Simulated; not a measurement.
# F4Lu4Pb2, PBE: a self-consistent calculation at fixed positions

Program: an electronic-structure code (development build), plane waves with its own PAW datasets. The cell is a known structure type with other elements put in, at an estimated volume. It was generated, and needn't be a real material.

## Input

Lengths are in Å, energies in eV and positions fractional. Keys for the starting density, mixing and convergence are left out.

```yaml
crystal:
  lattice:
    - [7.569625, 0.0, 0.0]
    - [0.0, 7.569625, 0.0]
    - [0.0, 0.0, 3.502809]
  atoms:
    - { symbol: F, position: [0.3717, 0.8717, 0.0] }
    - { symbol: F, position: [0.1283, 0.3717, 0.0] }
    - { symbol: F, position: [0.6283, 0.1283, 0.0] }
    - { symbol: F, position: [0.8717, 0.6283, 0.0] }
    - { symbol: Lu, position: [0.1684, 0.6684, 0.5] }
    - { symbol: Lu, position: [0.3316, 0.1684, 0.5] }
    - { symbol: Lu, position: [0.8316, 0.3316, 0.5] }
    - { symbol: Lu, position: [0.6684, 0.8316, 0.5] }
    - { symbol: Pb, position: [0.0, 0.0, 0.0] }
    - { symbol: Pb, position: [0.5, 0.5, 0.0] }
kpoints:
  mp_grid: { grid: [3, 3, 5], shift: [0.5, 0.5, 0.0] }
magnetization:
  spin_polarized: false
scf:
  occupations: { method: fermi_dirac, width: 0.0115 }
  lower_state_search: "off"
hamiltonian:
  pseudopotentials: { kind: paw }
  xc: pbe
basis:
  ecutwfc: 420
```

## Result

- Free energy: -85978.6203 eV per cell, -8597.8620 eV per atom (its zero depends on the PAW datasets)
- Energy extrapolated to zero smearing: -85978.6191 eV per cell
- Valence electrons: 156
- k-points at the start of the run: 9
- Spin: not polarised

Electrons near each atom are the smooth valence density's integral over a sphere (radii in Å: F 0.96, Lu 1.40, Pb 1.40). The spheres may overlap, only waves up to 11 Å⁻¹ are summed, and the values aren't ionic charges.

| Atom | Electrons |
|---|---|
| F 1 | 6.63 |
| F 2 | 6.63 |
| F 3 | 6.63 |
| F 4 | 6.63 |
| Lu 5 | 22.68 |
| Lu 6 | 22.68 |
| Lu 7 | 22.68 |
| Lu 8 | 22.68 |
| Pb 9 | 12.18 |
| Pb 10 | 12.18 |

Long-wave Fourier components of the smooth valence density, as its integral over the cell times exp(-iG·r), in electrons:

| h k l | d, Å | Re | Im |
|---|---|---|---|
| 1 1 0 | 5.353 | -10.4 | 0.00 |
| 1 -1 0 | 5.353 | -10.4 | 0.00 |
| 0 2 0 | 3.785 | -22.4 | 0.00 |
| 2 0 0 | 3.785 | -22.4 | 0.00 |
| 0 0 1 | 3.503 | -33.0 | 0.00 |
| 1 2 0 | 3.385 | -37.9 | 0.00 |
| 1 -2 0 | 3.385 | 37.9 | 0.00 |
| 2 1 0 | 3.385 | 37.9 | 0.00 |
| 2 -1 0 | 3.385 | -37.9 | 0.00 |
| 1 1 1 | 2.931 | 20.4 | 0.00 |
| 1 1 -1 | 2.931 | 20.4 | 0.00 |
| 1 -1 1 | 2.931 | 20.4 | 0.00 |
| 1 -1 -1 | 2.931 | 20.4 | 0.00 |
| 2 2 0 | 2.676 | 29.9 | 0.00 |

This state isn't known to be the ground state.
